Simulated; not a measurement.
# I5Cs2Pt, a composed functional: a self-consistent calculation at fixed positions

Program: an electronic-structure code (development build), plane waves with its own PAW datasets. The cell is a crystal's, with a point defect. It was generated, and needn't be a real material.

## Input

Lengths are in Å, energies in eV and positions fractional. Keys for the starting density, mixing and convergence are left out.

```yaml
crystal:
  lattice:
    - [0.046656, 5.489483, 5.373727]
    - [5.593135, -0.054912, 5.475295]
    - [5.579328, 5.577244, -0.041105]
  atoms:
    - { symbol: I, position: [0.290696, 0.256409, 0.719156] }
    - { symbol: I, position: [0.804011, 0.175964, 0.273447] }
    - { symbol: I, position: [0.251899, 0.78145, 0.747377] }
    - { symbol: I, position: [0.297592, 0.732308, 0.193887] }
    - { symbol: I, position: [0.773005, 0.213635, 0.739465] }
    - { symbol: Cs, position: [0.292698, 0.226277, 0.269944] }
    - { symbol: Cs, position: [0.717139, 0.746126, 0.808036] }
    - { symbol: Pt, position: [0.99721, 0.006067, 0.983732] }
kpoints:
  mp_grid: { grid: [3, 3, 3], shift: [0.5, 0.0, 0.0] }
magnetization:
  spin_polarized: false
scf:
  occupations: { method: methfessel_paxton, width: 0.0119 }
  lower_state_search: "off"
hamiltonian:
  pseudopotentials: { kind: paw }
  xc: { exchange: rpw86, correlation: lda }
total_charge: -2
basis:
  ecutwfc: 420
```

## Result

- Free energy: -62394.5875 eV per cell, -7799.3234 eV per atom (its zero depends on the PAW datasets)
- Energy extrapolated to zero smearing: -62394.5875 eV per cell
- Valence electrons: 123
- k-points at the start of the run: 14
- Spin: not polarised

Electrons near each atom are the smooth valence density's integral over a sphere (radii in Å: I 1.40, Cs 1.40, Pt 1.40). The spheres may overlap, only waves up to 11 Å⁻¹ are summed, and the values aren't ionic charges.

| Atom | Electrons |
|---|---|
| I 1 | 15.27 |
| I 2 | 15.27 |
| I 3 | 15.30 |
| I 4 | 15.28 |
| I 5 | 15.27 |
| Cs 6 | 6.73 |
| Cs 7 | 6.76 |
| Pt 8 | 17.15 |

Long-wave Fourier components of the smooth valence density, as its integral over the cell times exp(-iG·r), in electrons:

| h k l | d, Å | Re | Im |
|---|---|---|---|
| 0 1 0 | 6.443 | 27.7 | -14.0 |
| 0 0 1 | 6.420 | 16.3 | 17.1 |
| 1 1 1 | 6.356 | 17.9 | -14.1 |
| 1 0 0 | 6.285 | 11.5 | -14.5 |
| 0 1 1 | 5.563 | 16.5 | 13.8 |
| 1 0 1 | 5.559 | 16.3 | -1.94 |
| 1 1 0 | 5.444 | 46.1 | 0.67 |
| 1 1 2 | 3.944 | -13.5 | -4.81 |
| 0 1 -1 | 3.941 | 7.64 | 9.53 |
| 1 -1 0 | 3.920 | -9.47 | 13.2 |
| 1 2 1 | 3.912 | 10.8 | 8.80 |
| 1 0 -1 | 3.869 | 7.65 | -1.16 |
| 2 1 1 | 3.840 | 8.83 | -1.32 |
| 1 0 2 | 3.373 | -1.05 | 14.9 |

This state isn't known to be the ground state.
